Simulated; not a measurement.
# Fe2Os4S8, r2SCAN: a self-consistent calculation at fixed positions

Program: an electronic-structure code (development build), plane waves with its own PAW datasets. The cell is a known structure type with other elements put in, at an estimated volume. It was generated, and needn't be a real material.

## Input

Lengths are in Å, energies in eV and positions fractional. Keys for the starting density, mixing and convergence are left out.

```yaml
crystal:
  lattice:
    - [0.0, 4.791492, 4.791492]
    - [4.791492, 0.0, 4.791492]
    - [4.791492, 4.791492, 0.0]
  atoms:
    - { symbol: Fe, position: [0.125, 0.125, 0.125] }
    - { symbol: Fe, position: [0.875, 0.875, 0.875] }
    - { symbol: Os, position: [0.5, 0.5, 0.5] }
    - { symbol: Os, position: [0.0, 0.5, 0.5] }
    - { symbol: Os, position: [0.5, 0.5, 0.0] }
    - { symbol: Os, position: [0.5, 0.0, 0.5] }
    - { symbol: S, position: [0.259, 0.259, 0.259] }
    - { symbol: S, position: [0.277, 0.741, 0.741] }
    - { symbol: S, position: [0.259, 0.259, 0.723] }
    - { symbol: S, position: [0.741, 0.277, 0.741] }
    - { symbol: S, position: [0.723, 0.259, 0.259] }
    - { symbol: S, position: [0.741, 0.741, 0.741] }
    - { symbol: S, position: [0.259, 0.723, 0.259] }
    - { symbol: S, position: [0.741, 0.741, 0.277] }
kpoints:
  mp_grid: { grid: [3, 3, 3], shift: [0.0, 0.0, 0.0] }
magnetization:
  spin_polarized: false
scf:
  occupations: { method: tetrahedron }
  lower_state_search: "off"
hamiltonian:
  pseudopotentials: { kind: paw }
  xc: r2scan
basis:
  ecutwfc: 500
```

## Result

- Free energy: -61809.0413 eV per cell, -4414.9315 eV per atom (its zero depends on the PAW datasets)
- Valence electrons: 144
- k-points at the start of the run: 4
- Spin: not polarised

Electrons near each atom are the smooth valence density's integral over a sphere (radii in Å: Fe 1.40, Os 1.40, S 1.32). The spheres may overlap, only waves up to 11 Å⁻¹ are summed, and the values aren't ionic charges.

| Atom | Electrons |
|---|---|
| Fe 1 | 16.02 |
| Fe 2 | 16.02 |
| Os 3 | 15.42 |
| Os 4 | 15.42 |
| Os 5 | 15.42 |
| Os 6 | 15.42 |
| S 7 | 5.84 |
| S 8 | 5.84 |
| S 9 | 5.84 |
| S 10 | 5.84 |
| S 11 | 5.84 |
| S 12 | 5.84 |
| S 13 | 5.84 |
| S 14 | 5.84 |

Long-wave Fourier components of the smooth valence density, as its integral over the cell times exp(-iG·r), in electrons:

| h k l | d, Å | Re | Im |
|---|---|---|---|
| 0 0 1 | 5.533 | -9.65 | 0.00 |
| 0 1 0 | 5.533 | -9.65 | 0.00 |
| 1 0 0 | 5.533 | -9.65 | 0.00 |
| 1 1 1 | 5.533 | 9.65 | 0.00 |
| 0 1 -1 | 3.388 | 24.6 | 0.00 |
| 1 0 -1 | 3.388 | 24.6 | 0.00 |
| 1 1 2 | 3.388 | -24.6 | 0.00 |
| 1 2 1 | 3.388 | -24.6 | 0.00 |
| 1 -1 0 | 3.388 | 24.6 | 0.00 |
| 2 1 1 | 3.388 | -24.6 | 0.00 |
| 0 1 2 | 2.889 | -32.9 | 0.00 |
| 0 2 1 | 2.889 | -32.9 | 0.00 |
| 1 0 2 | 2.889 | -32.9 | 0.00 |
| 1 1 -1 | 2.889 | 32.9 | 0.00 |

This state isn't known to be the ground state.
